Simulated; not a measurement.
# F12V2Hf2, r2SCAN: a self-consistent calculation at fixed positions

Program: an electronic-structure code (development build), plane waves with its own PAW datasets. The cell is a slab in vacuum. It was generated, and needn't be a real material.

## Input

Lengths are in Å, energies in eV and positions fractional. Keys for the starting density, mixing and convergence are left out.

```yaml
crystal:
  lattice:
    - [5.825428, 0.0, 0.0]
    - [-2.845664, 5.05323, 0.0]
    - [0.0, 0.0, 23.939003]
  atoms:
    - { symbol: F, position: [0.308944, 0.246226, 0.031425] }
    - { symbol: F, position: [0.600246, 0.855601, 0.225581] }
    - { symbol: F, position: [0.943049, 0.58474, 0.125942] }
    - { symbol: F, position: [0.338612, 0.244746, 0.325694] }
    - { symbol: F, position: [0.927001, 0.020623, 0.12574] }
    - { symbol: F, position: [0.261818, 0.701564, 0.326852] }
    - { symbol: F, position: [0.257825, 0.713887, 0.029203] }
    - { symbol: F, position: [0.623624, 0.386605, 0.230227] }
    - { symbol: F, position: [0.472071, 0.070952, 0.117341] }
    - { symbol: F, position: [0.808728, 0.708853, 0.313906] }
    - { symbol: F, position: [0.754755, 0.678701, 0.025434] }
    - { symbol: F, position: [0.122436, 0.360766, 0.220031] }
    - { symbol: V, position: [0.753356, 0.173412, 0.178675], spin: 2.0 }
    - { symbol: V, position: [0.129162, 0.893999, 0.374683], spin: -2.0 }
    - { symbol: Hf, position: [0.054814, 0.839726, 0.070958] }
    - { symbol: Hf, position: [0.466816, 0.549898, 0.277679] }
kpoints:
  mp_grid: { grid: [4, 4, 1], shift: [0.5, 0.5, 0.0] }
magnetization:
  spin_polarized: true
scf:
  occupations: { method: methfessel_paxton, width: 0.0965 }
hamiltonian:
  pseudopotentials: { kind: paw }
  xc: r2scan
basis:
  ecutwfc: 500
```

## Result

- Free energy: -47032.0544 eV per cell, -2939.5034 eV per atom (its zero depends on the PAW datasets)
- Energy extrapolated to zero smearing: -47032.0508 eV per cell
- Valence electrons: 162
- k-points at the start of the run: 8
- Spin: collinear
- Total spin moment of the cell: about -1.1 μB

Electrons near each atom are the smooth valence density's integral over a sphere (radii in Å: F 0.96, V 1.40, Hf 1.40). The spheres may overlap, only waves up to 11 Å⁻¹ are summed, and the values aren't ionic charges. The spin moments are the program's own, from other spheres that don't overlap.

| Atom | Electrons | Spin moment, μB |
|---|---|---|
| F 1 | 6.55 | 0.33 |
| F 2 | 6.81 | 0.01 |
| F 3 | 6.84 | 0.00 |
| F 4 | 6.81 | -0.01 |
| F 5 | 6.78 | 0.00 |
| F 6 | 6.76 | -0.01 |
| F 7 | 6.72 | 0.04 |
| F 8 | 6.79 | 0.00 |
| F 9 | 6.69 | -0.01 |
| F 10 | 6.80 | -0.02 |
| F 11 | 6.76 | 0.00 |
| F 12 | 6.72 | 0.00 |
| V 13 | 11.93 | 1.88 |
| V 14 | 11.79 | -2.36 |
| Hf 15 | 24.63 | 0.00 |
| Hf 16 | 24.39 | 0.00 |

Long-wave Fourier components of the smooth valence density, as its integral over the cell times exp(-iG·r), in electrons:

| h k l | d, Å | Re | Im |
|---|---|---|---|
| 0 0 1 | 23.939 | 45.2 | -115 |
| 0 0 2 | 11.970 | -27.9 | -26.4 |
| 0 0 3 | 7.980 | 28.8 | -11.3 |
| 0 0 4 | 5.985 | 5.57 | -47.7 |
| 1 0 0 | 5.076 | 2.81 | -13.3 |
| 0 1 0 | 5.053 | -1.66 | 29.5 |
| 1 -1 0 | 5.018 | 22.1 | -23.4 |
| 1 0 1 | 4.965 | 15.2 | 14.0 |
| 1 0 -1 | 4.965 | 21.8 | -5.00 |
| 0 1 1 | 4.944 | 24.3 | 18.1 |
| 0 1 -1 | 4.944 | -1.25 | -0.16 |
| 1 -1 1 | 4.911 | -6.69 | -31.3 |
| 1 -1 -1 | 4.911 | 1.18 | 1.02 |
| 0 0 5 | 4.788 | -17.5 | -20.6 |

This state isn't known to be the ground state.
